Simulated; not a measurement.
# CaH2, PBEsol: a self-consistent calculation at fixed positions

Program: an electronic-structure code (development build), plane waves with its own PAW datasets. The cell is a known structure type with other elements put in, then strained and with its atoms displaced. It was generated, and needn't be a real material.

## Input

Lengths are in Å, energies in eV and positions fractional. Keys for the starting density, mixing and convergence are left out.

```yaml
crystal:
  lattice:
    - [0.000284, 2.518392, 2.520887]
    - [2.520455, -0.001248, 2.52242]
    - [2.519039, 2.518509, 0.000167]
  atoms:
    - { symbol: Ca, position: [0.982435, 0.012424, 0.985016] }
    - { symbol: H, position: [0.261563, 0.2168, 0.303428] }
    - { symbol: H, position: [0.739483, 0.720817, 0.792867] }
kpoints:
  mp_grid: { grid: [6, 6, 6], shift: [0.0, 0.5, 0.0] }
magnetization:
  spin_polarized: false
scf:
  occupations: { method: gaussian, width: 0.0789 }
  lower_state_search: "off"
hamiltonian:
  pseudopotentials: { kind: paw }
  xc: pbesol
basis:
  ecutwfc: 420
```

## Result

- Free energy: -1826.3267 eV per cell, -608.7756 eV per atom (its zero depends on the PAW datasets)
- Energy extrapolated to zero smearing: -1826.3267 eV per cell
- Valence electrons: 12
- k-points at the start of the run: 108
- Spin: not polarised

Electrons near each atom are the smooth valence density's integral over a sphere (radii in Å: Ca 1.40, H 0.66). The spheres may overlap, only waves up to 11 Å⁻¹ are summed, and the values aren't ionic charges.

| Atom | Electrons |
|---|---|
| Ca 1 | 8.69 |
| H 2 | 0.70 |
| H 3 | 0.70 |

Long-wave Fourier components of the smooth valence density, as the integral over the cell of the density times exp(-iG·r), in electrons:

| h k l | d, Å | Re | Im |
|---|---|---|---|
| 0 1 0 | 2.912 | 5.56 | -0.41 |
| 1 1 1 | 2.910 | 5.66 | 0.67 |
| 0 0 1 | 2.909 | 5.48 | 0.50 |
| 1 0 0 | 2.909 | 5.41 | 0.60 |
| 1 1 0 | 2.522 | 3.40 | -0.12 |
| 0 1 1 | 2.520 | 3.38 | 0.23 |
| 1 0 1 | 2.519 | 3.35 | 1.41 |
| 1 2 1 | 1.783 | 3.78 | 0.21 |
| 0 1 -1 | 1.783 | 3.64 | -0.12 |
| 1 -1 0 | 1.782 | 3.71 | 0.40 |
| 1 0 -1 | 1.782 | 3.74 | 0.29 |
| 2 1 1 | 1.782 | 3.68 | 0.61 |
| 1 1 2 | 1.781 | 3.63 | 0.33 |
| 1 2 0 | 1.521 | 2.07 | -0.08 |

This state isn't known to be the ground state.
